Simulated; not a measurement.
# Cs2La2Zn2Te6, a composed functional: a self-consistent calculation at fixed positions

Program: an electronic-structure code (development build), plane waves with its own PAW datasets. The cell is a slab in vacuum. It was generated, and needn't be a real material.

## Input

Lengths are in Å, energies in eV and positions fractional. Keys for the starting density, mixing and convergence are left out.

```yaml
crystal:
  lattice:
    - [4.605326, 0.0, 0.0]
    - [-1.731286, -14.877935, 0.0]
    - [0.0, 0.0, 22.78510306]
  atoms:
    - { symbol: Cs, position: [0.140374, 0.883449, 0.45348604] }
    - { symbol: Cs, position: [0.485576, 0.524591, 0.59312179] }
    - { symbol: La, position: [0.820528, 0.207112, 0.52893831] }
    - { symbol: La, position: [0.967224, 0.522187, 0.37305076] }
    - { symbol: Zn, position: [0.164234, 0.075426, 0.62285317] }
    - { symbol: Zn, position: [0.376435, 0.349801, 0.42320898] }
    - { symbol: Te, position: [0.275448, 0.235103, 0.62694924] }
    - { symbol: Te, position: [0.076366, 0.752477, 0.6159796] }
    - { symbol: Te, position: [0.308866, 0.153966, 0.42518991] }
    - { symbol: Te, position: [0.532498, 0.662577, 0.43595076] }
    - { symbol: Te, position: [0.723362, 0.006963, 0.57432232] }
    - { symbol: Te, position: [0.917902, 0.409733, 0.49318433] }
kpoints:
  mp_grid: { grid: [4, 2, 1], shift: [0.5, 0.0, 0.0] }
magnetization:
  spin_polarized: false
scf:
  occupations: { method: fermi_dirac }
  lower_state_search: "off"
hamiltonian:
  pseudopotentials: { kind: paw }
  xc: { exchange: slater, correlation: vwn5 }
efield:
  axis: 3
  dipole_correction: true
  amplitude: -0.141
basis:
  ecutwfc: 420
```

## Result

- Free energy: -70628.5146 eV per cell, -5885.7096 eV per atom (its zero depends on the PAW datasets)
- Energy extrapolated to zero smearing: -70628.3481 eV per cell
- Valence electrons: 160
- k-points at the start of the run: 4
- Spin: not polarised

Electrons near each atom are the smooth valence density's integral over a sphere (radii in Å: Cs 1.40, La 1.40, Zn 1.40, Te 1.40). The spheres may overlap, only waves up to 11 Å⁻¹ are summed, and the values aren't ionic charges.

| Atom | Electrons |
|---|---|
| Cs 1 | 6.66 |
| Cs 2 | 6.66 |
| La 3 | 8.15 |
| La 4 | 8.09 |
| Zn 5 | 11.31 |
| Zn 6 | 10.95 |
| Te 7 | 14.25 |
| Te 8 | 13.90 |
| Te 9 | 14.06 |
| Te 10 | 14.04 |
| Te 11 | 14.18 |
| Te 12 | 14.17 |

Long-wave Fourier components of the smooth valence density, as the integral over the cell of the density times exp(-iG·r), in electrons:

| h k l | d, Å | Re | Im |
|---|---|---|---|
| 0 0 1 | 22.785 | -135 | 14.5 |
| 0 1 0 | 14.878 | -0.99 | -25.1 |
| 0 1 1 | 12.457 | 4.50 | 41.5 |
| 0 1 -1 | 12.457 | -1.34 | 2.18 |
| 0 0 2 | 11.393 | 71.8 | -16.7 |
| 0 1 2 | 9.045 | -6.45 | -43.3 |
| 0 1 -2 | 9.045 | -0.58 | 15.4 |
| 0 0 3 | 7.595 | -3.72 | 3.21 |
| 0 2 0 | 7.439 | -8.98 | -17.6 |
| 0 2 1 | 7.072 | 11.1 | 5.57 |
| 0 2 -1 | 7.072 | 1.23 | 18.3 |
| 0 1 3 | 6.765 | 6.70 | 31.7 |
| 0 1 -3 | 6.765 | 6.86 | -19.9 |
| 0 2 2 | 6.229 | -6.16 | 6.14 |

This state isn't known to be the ground state.
